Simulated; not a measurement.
# F6CdSn, HSE06: a self-consistent calculation at fixed positions

Program: an electronic-structure code (development build), plane waves with its own PAW datasets. The cell is strained, with displaced atoms. It was generated, and needn't be a real material.

## Input

Lengths are in Å, energies in eV and positions fractional. Keys for the starting density, mixing and convergence are left out.

```yaml
crystal:
  lattice:
    - [5.324162, 0.022073, -0.024813]
    - [-2.642965, 4.568044, 0.010198]
    - [-0.035031, -3.055008, 4.752404]
  atoms:
    - { symbol: F, position: [0.478658, 0.320891, 0.277184] }
    - { symbol: F, position: [0.998729, 0.388335, 0.201123] }
    - { symbol: F, position: [0.791698, 0.796772, 0.232683] }
    - { symbol: F, position: [0.575662, 0.820987, 0.78908] }
    - { symbol: F, position: [0.98789, 0.557661, 0.750718] }
    - { symbol: F, position: [0.171228, 0.162919, 0.764076] }
    - { symbol: Cd, position: [0.523141, 0.022795, 0.488393] }
    - { symbol: Sn, position: [0.986119, 0.992704, 0.999087] }
kpoints:
  mp_grid: { grid: [3, 3, 2], shift: [0, 0, 0] }
magnetization:
  spin_polarized: false
scf:
  occupations: { method: fermi_dirac }
hamiltonian:
  pseudopotentials: { kind: paw }
  xc: hse06
basis:
  ecutwfc: 420
```

## Result

The hybrid ran on the mesh above. Its free energy and density were then corrected to a 4×5×4 mesh, by adding the change that a PBE run showed between the two meshes.

- Free energy: -19135.7062 eV per cell, -2391.9633 eV per atom (its zero depends on the PAW datasets)
- Valence electrons: 76
- k-points at the start of the run: 10
- Spin: not polarised

Electrons near each atom are the smooth valence density's integral over a sphere (radii in Å: F 0.96, Cd 1.40, Sn 1.40). The spheres may overlap, only waves up to 11 Å⁻¹ are summed, and the values aren't ionic charges.

| Atom | Electrons |
|---|---|
| F 1 | 6.67 |
| F 2 | 6.82 |
| F 3 | 6.72 |
| F 4 | 6.74 |
| F 5 | 6.71 |
| F 6 | 6.75 |
| Cd 7 | 18.21 |
| Sn 8 | 12.82 |

Long-wave Fourier components of the smooth valence density, as its integral over the cell times exp(-iG·r), in electrons:

| h k l | d, Å | Re | Im |
|---|---|---|---|
| 0 0 1 | 4.751 | -2.19 | -0.91 |
| 1 0 0 | 4.383 | -0.41 | 6.34 |
| 1 -1 0 | 4.375 | -0.17 | 2.74 |
| 0 1 -1 | 4.361 | 0.57 | -0.38 |
| 1 0 -1 | 3.891 | 19.0 | -3.84 |
| 0 1 0 | 3.851 | 19.0 | -2.99 |
| 1 -1 1 | 3.843 | 19.6 | 0.90 |
| 1 -1 -1 | 2.824 | 23.4 | 6.02 |
| 0 1 -2 | 2.813 | 24.8 | -5.46 |
| 1 0 1 | 2.810 | 28.5 | 2.65 |
| 2 -1 0 | 2.662 | 8.54 | -0.47 |
| 1 1 -1 | 2.658 | 5.24 | -1.22 |
| 1 -2 1 | 2.639 | 5.43 | 6.57 |
| 1 0 -2 | 2.435 | -9.32 | 7.94 |

This state isn't known to be the ground state.
